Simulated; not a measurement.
# CNH3, a composed functional: a self-consistent calculation at fixed positions

Program: an electronic-structure code (development build), plane waves with its own PAW datasets. The system is an isolated atom, molecule or cluster in a periodic box.

## Input

Lengths are in Å, energies in eV and positions fractional. Keys for the starting density, mixing and convergence are left out.

```yaml
crystal:
  lattice:
    - [11.113507, 0.0, 0.0]
    - [0.0, 10.036368, 0.0]
    - [0.0, 0.0, 11.581386]
  atoms:
    - { symbol: C, position: [0.500062823, 0.494262938, 0.548489301] }
    - { symbol: "N", position: [0.504488353, 0.505266936, 0.439417251] }
    - { symbol: H, position: [0.417121141, 0.461888048, 0.590946906] }
    - { symbol: H, position: [0.579378871, 0.513725239, 0.599730235] }
    - { symbol: H, position: [0.582878859, 0.538111952, 0.400269765] }
kpoints:
  mp_grid: { grid: [1, 1, 1], shift: [0.0, 0.0, 0.0] }
magnetization:
  spin_polarized: false
scf:
  occupations: { method: fermi_dirac }
  lower_state_search: "off"
hamiltonian:
  pseudopotentials: { kind: paw }
  xc: { exchange: r2scan, correlation: pbe }
basis:
  ecutwfc: 500
```

## Result

- Free energy: -684.1952 eV per cell, -136.8390 eV per atom (its zero depends on the PAW datasets)
- Energy extrapolated to zero smearing: -684.1952 eV per cell
- Valence electrons: 12
- k-points at the start of the run: 1
- Spin: not polarised

Electrons near each atom are the smooth valence density's integral over a sphere (radii in Å: C 1.06, N 1.02, H 0.66). The spheres may overlap, only waves up to 11 Å⁻¹ are summed, and the values aren't ionic charges.

| Atom | Electrons |
|---|---|
| C 1 | 4.79 |
| N 2 | 5.39 |
| H 3 | 0.88 |
| H 4 | 0.90 |
| H 5 | 0.93 |

Long-wave Fourier components of the smooth valence density, as its integral over the cell times exp(-iG·r), in electrons:

| h k l | d, Å | Re | Im |
|---|---|---|---|
| 0 0 1 | 11.581 | -10.6 | -0.27 |
| 1 0 0 | 11.114 | -11.3 | 0.47 |
| 0 1 0 | 10.036 | -11.4 | 0.07 |
| 1 0 1 | 8.019 | 10.1 | -0.06 |
| 1 0 -1 | 8.019 | 9.75 | -0.70 |
| 0 1 1 | 7.585 | 10.3 | 0.21 |
| 0 1 -1 | 7.585 | 9.82 | -0.31 |
| 1 1 0 | 7.449 | 10.5 | -0.52 |
| 1 -1 0 | 7.449 | 10.9 | -0.39 |
| 1 1 1 | 6.265 | -9.71 | 0.09 |
| 1 1 -1 | 6.265 | -8.89 | 0.75 |
| 1 -1 1 | 6.265 | -9.61 | 0.03 |
| 1 -1 -1 | 6.265 | -9.69 | 0.61 |
| 0 0 2 | 5.791 | 7.00 | 0.50 |

This state isn't known to be the ground state.
